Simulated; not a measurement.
# NbO6ScK2, r2SCAN +U: a self-consistent calculation at fixed positions

Program: an electronic-structure code (development build), plane waves with its own PAW datasets. The cell is a slab in vacuum. It was generated, and needn't be a real material.

## Input

Lengths are in Å, energies in eV and positions fractional. Keys for the starting density, mixing and convergence are left out.

```yaml
crystal:
  lattice:
    - [5.905998, 0.0, 0.0]
    - [0.040319, 5.945793, 0.0]
    - [0.0, 0.0, 19.25391772]
  atoms:
    - { symbol: Nb, position: [0.614644, 0.609766, 0.44445561], spin: 1.0 }
    - { symbol: O, position: [0.625077, 0.621242, 0.54410496] }
    - { symbol: O, position: [0.119029, 0.128036, 0.55853141] }
    - { symbol: Sc, position: [0.111631, 0.116597, 0.44401298] }
    - { symbol: O, position: [0.425434, 0.35846, 0.44195119] }
    - { symbol: O, position: [0.350561, 0.811344, 0.4414686] }
    - { symbol: O, position: [0.81252, 0.865942, 0.44475958] }
    - { symbol: O, position: [0.867558, 0.408402, 0.44729791] }
    - { symbol: K, position: [0.114367, 0.620301, 0.55110777] }
    - { symbol: K, position: [0.614222, 0.11484, 0.5538768] }
kpoints:
  mp_grid: { grid: [3, 3, 1], shift: [0.0, 0.0, 0.0] }
magnetization:
  spin_polarized: true
scf:
  occupations: { method: fermi_dirac }
hamiltonian:
  pseudopotentials: { kind: paw }
  xc: r2scan
  hubbard:
    projectors: all-electron-ortho-atomic
    sites: [{ species: Nb, l: d, u_eff: 2.76 }]
efield:
  axis: 3
  dipole_correction: true
  amplitude: 0.01
basis:
  ecutwfc: 500
```

## Result

- Free energy: -13201.7651 eV per cell, -1320.1765 eV per atom (its zero depends on the PAW datasets)
- Energy extrapolated to zero smearing: -13201.6929 eV per cell
- Valence electrons: 78
- k-points at the start of the run: 5
- Spin: collinear
- Total spin moment of the cell: about -2.0 μB

Electrons near each atom are the smooth valence density's integral over a sphere (radii in Å: Nb 1.40, O 0.95, Sc 1.40, K 1.40). The spheres may overlap, only waves up to 11 Å⁻¹ are summed, and the values aren't ionic charges. The spin moments are the program's own, from other spheres that don't overlap.

| Atom | Electrons | Spin moment, μB |
|---|---|---|
| Nb 1 | 12.23 | 0.05 |
| O 2 | 5.61 | -0.26 |
| O 3 | 5.39 | -0.76 |
| Sc 4 | 9.28 | 0.05 |
| O 5 | 5.69 | -0.19 |
| O 6 | 5.64 | -0.28 |
| O 7 | 5.66 | -0.26 |
| O 8 | 5.69 | -0.21 |
| K 9 | 7.83 | 0.00 |
| K 10 | 7.82 | 0.00 |

Eigenvalues of the Hubbard occupation matrices (spin up; spin down):

- Nb 1 4d: 0.28 0.30 0.32 0.33 0.36; 0.25 0.26 0.26 0.31 0.34

Long-wave Fourier components of the smooth valence density, as its integral over the cell times exp(-iG·r), in electrons:

| h k l | d, Å | Re | Im |
|---|---|---|---|
| 0 0 1 | 19.254 | -72.6 | -6.86 |
| 0 0 2 | 9.627 | 57.7 | 12.3 |
| 0 0 3 | 6.418 | -36.4 | -15.3 |
| 0 1 0 | 5.946 | -3.86 | 2.70 |
| 1 0 0 | 5.906 | -3.32 | 3.59 |
| 0 1 1 | 5.681 | 5.12 | -1.00 |
| 0 1 -1 | 5.681 | 2.38 | -4.25 |
| 1 0 1 | 5.646 | 4.21 | -1.85 |
| 1 0 -1 | 5.646 | 1.97 | -5.14 |
| 0 1 2 | 5.059 | -5.80 | -0.45 |
| 0 1 -2 | 5.059 | -1.08 | 5.24 |
| 1 0 2 | 5.034 | -4.47 | 0.38 |
| 1 0 -2 | 5.034 | -0.45 | 6.09 |
| 0 0 4 | 4.814 | 13.1 | 15.6 |

This state isn't known to be the ground state.
